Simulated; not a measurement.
# CoGe2Rh2, PBE: a self-consistent calculation at fixed positions

Program: an electronic-structure code (development build), plane waves with its own PAW datasets. The cell is a known structure type with other elements put in, at an estimated volume. It was generated, and needn't be a real material.

## Input

Lengths are in Å, energies in eV and positions fractional. Keys for the starting density, mixing and convergence are left out.

```yaml
crystal:
  lattice:
    - [0.0, 3.907668, 0.0]
    - [3.907668, 0.0, 0.0]
    - [1.953834, 1.953834, -4.591021]
  atoms:
    - { symbol: Co, position: [0.0, 0.0, 0.0] }
    - { symbol: Ge, position: [0.375, 0.375, 0.25] }
    - { symbol: Ge, position: [0.625, 0.625, 0.75] }
    - { symbol: Rh, position: [0.75, 0.25, 0.5] }
    - { symbol: Rh, position: [0.25, 0.75, 0.5] }
kpoints:
  mp_grid: { grid: [5, 5, 4], shift: [0.5, 0.5, 0.0] }
magnetization:
  spin_polarized: false
scf:
  occupations: { method: fermi_dirac, width: 0.0191 }
  lower_state_search: "off"
hamiltonian:
  pseudopotentials: { kind: paw }
  xc: pbe
basis:
  ecutwfc: 420
```

## Result

- Free energy: -26520.1287 eV per cell, -5304.0257 eV per atom (its zero depends on the PAW datasets)
- Energy extrapolated to zero smearing: -26520.1194 eV per cell
- Valence electrons: 79
- k-points at the start of the run: 33
- Spin: not polarised

Electrons near each atom are the smooth valence density's integral over a sphere (radii in Å: Co 1.39, Ge 1.40, Rh 1.40). The spheres may overlap, only waves up to 11 Å⁻¹ are summed, and the values aren't ionic charges.

| Atom | Electrons |
|---|---|
| Co 1 | 16.12 |
| Ge 2 | 14.03 |
| Ge 3 | 14.03 |
| Rh 4 | 16.89 |
| Rh 5 | 16.89 |

Long-wave Fourier components of the smooth valence density, as its integral over the cell times exp(-iG·r), in electrons:

| h k l | d, Å | Re | Im |
|---|---|---|---|
| 0 0 1 | 4.591 | -12.8 | 0.00 |
| 0 1 0 | 3.596 | -1.34 | 0.00 |
| 0 1 1 | 3.596 | -1.34 | 0.00 |
| 1 0 0 | 3.596 | -1.34 | 0.00 |
| 1 0 1 | 3.596 | -1.34 | 0.00 |
| 1 1 1 | 2.763 | 10.5 | 0.00 |
| 1 -1 0 | 2.763 | 10.5 | 0.00 |
| 0 1 2 | 2.410 | 23.0 | 0.00 |
| 0 1 -1 | 2.410 | 23.0 | 0.00 |
| 1 0 2 | 2.410 | 23.0 | 0.00 |
| 1 0 -1 | 2.410 | 23.0 | 0.00 |
| 1 1 0 | 2.367 | 27.8 | 0.00 |
| 1 1 2 | 2.367 | 27.8 | 0.00 |
| 1 -1 1 | 2.367 | 27.8 | 0.00 |

This state isn't known to be the ground state.
